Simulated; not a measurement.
# Tl6As2S6, r2SCAN: a self-consistent calculation at fixed positions

Program: an electronic-structure code (development build), plane waves with its own PAW datasets. The cell is a slab in vacuum. It was generated, and needn't be a real material.

## Input

Lengths are in Å, energies in eV and positions fractional. Keys for the starting density, mixing and convergence are left out.

```yaml
crystal:
  lattice:
    - [6.699258, 0.0, 0.0]
    - [2.43412, -5.503638, 0.0]
    - [0.0, 0.0, 25.06754107]
  atoms:
    - { symbol: Tl, position: [0.554195, 0.421948, 0.4793009] }
    - { symbol: Tl, position: [0.104032, 0.905049, 0.66091608] }
    - { symbol: Tl, position: [0.559438, 0.435748, 0.33908392] }
    - { symbol: Tl, position: [0.100047, 0.90654, 0.52072961] }
    - { symbol: Tl, position: [0.764671, 0.851462, 0.40813374] }
    - { symbol: Tl, position: [0.295544, 0.33124, 0.58568124] }
    - { symbol: As, position: [0.216109, 0.220963, 0.40487383] }
    - { symbol: As, position: [0.748037, 0.742093, 0.59221717] }
    - { symbol: S, position: [0.01405, 0.42012, 0.47243186] }
    - { symbol: S, position: [0.550738, 0.920272, 0.65626439] }
    - { symbol: S, position: [0.000205, 0.441022, 0.3421421] }
    - { symbol: S, position: [0.527326, 0.911213, 0.52306733] }
    - { symbol: S, position: [0.181208, 0.885334, 0.40569093] }
    - { symbol: S, position: [0.751792, 0.339232, 0.5891183] }
kpoints:
  mp_grid: { grid: [3, 3, 1], shift: [0.5, 0.5, 0.0] }
magnetization:
  spin_polarized: false
scf:
  occupations: { method: fermi_dirac }
  lower_state_search: "off"
hamiltonian:
  pseudopotentials: { kind: paw }
  xc: r2scan
efield:
  axis: 3
  dipole_correction: true
  amplitude: -0.042
basis:
  ecutwfc: 500
```

## Result

- Free energy: -83918.7204 eV per cell, -5994.1943 eV per atom (its zero depends on the PAW datasets)
- Energy extrapolated to zero smearing: -83918.7181 eV per cell
- Valence electrons: 144
- k-points at the start of the run: 5
- Spin: not polarised

Electrons near each atom are the smooth valence density's integral over a sphere (radii in Å: Tl 1.40, As 1.40, S 1.32). The spheres may overlap, only waves up to 11 Å⁻¹ are summed, and the values aren't ionic charges.

| Atom | Electrons |
|---|---|
| Tl 1 | 11.19 |
| Tl 2 | 11.13 |
| Tl 3 | 11.13 |
| Tl 4 | 11.22 |
| Tl 5 | 11.22 |
| Tl 6 | 11.21 |
| As 7 | 14.49 |
| As 8 | 14.31 |
| S 9 | 5.37 |
| S 10 | 5.45 |
| S 11 | 5.37 |
| S 12 | 5.37 |
| S 13 | 5.42 |
| S 14 | 5.22 |

Long-wave Fourier components of the smooth valence density, as its integral over the cell times exp(-iG·r), in electrons:

| h k l | d, Å | Re | Im |
|---|---|---|---|
| 0 0 1 | 25.067 | -114 | -1.00 |
| 0 0 2 | 12.534 | 46.4 | 1.02 |
| 0 0 3 | 8.356 | 12.3 | 0.15 |
| 0 0 4 | 6.267 | -32.5 | -1.87 |
| 1 0 0 | 6.127 | 0.17 | -2.22 |
| 1 0 1 | 5.952 | -0.20 | 5.27 |
| 1 0 -1 | 5.952 | -0.04 | -1.56 |
| 1 0 2 | 5.504 | 3.67 | -2.59 |
| 1 0 -2 | 5.504 | -4.15 | 0.12 |
| 0 1 0 | 5.504 | 1.91 | 1.94 |
| 0 1 1 | 5.376 | -16.7 | 14.0 |
| 0 1 -1 | 5.376 | 13.2 | -16.0 |
| 1 1 0 | 5.295 | -8.02 | -1.16 |
| 1 1 1 | 5.181 | 6.66 | 0.18 |

This state isn't known to be the ground state.
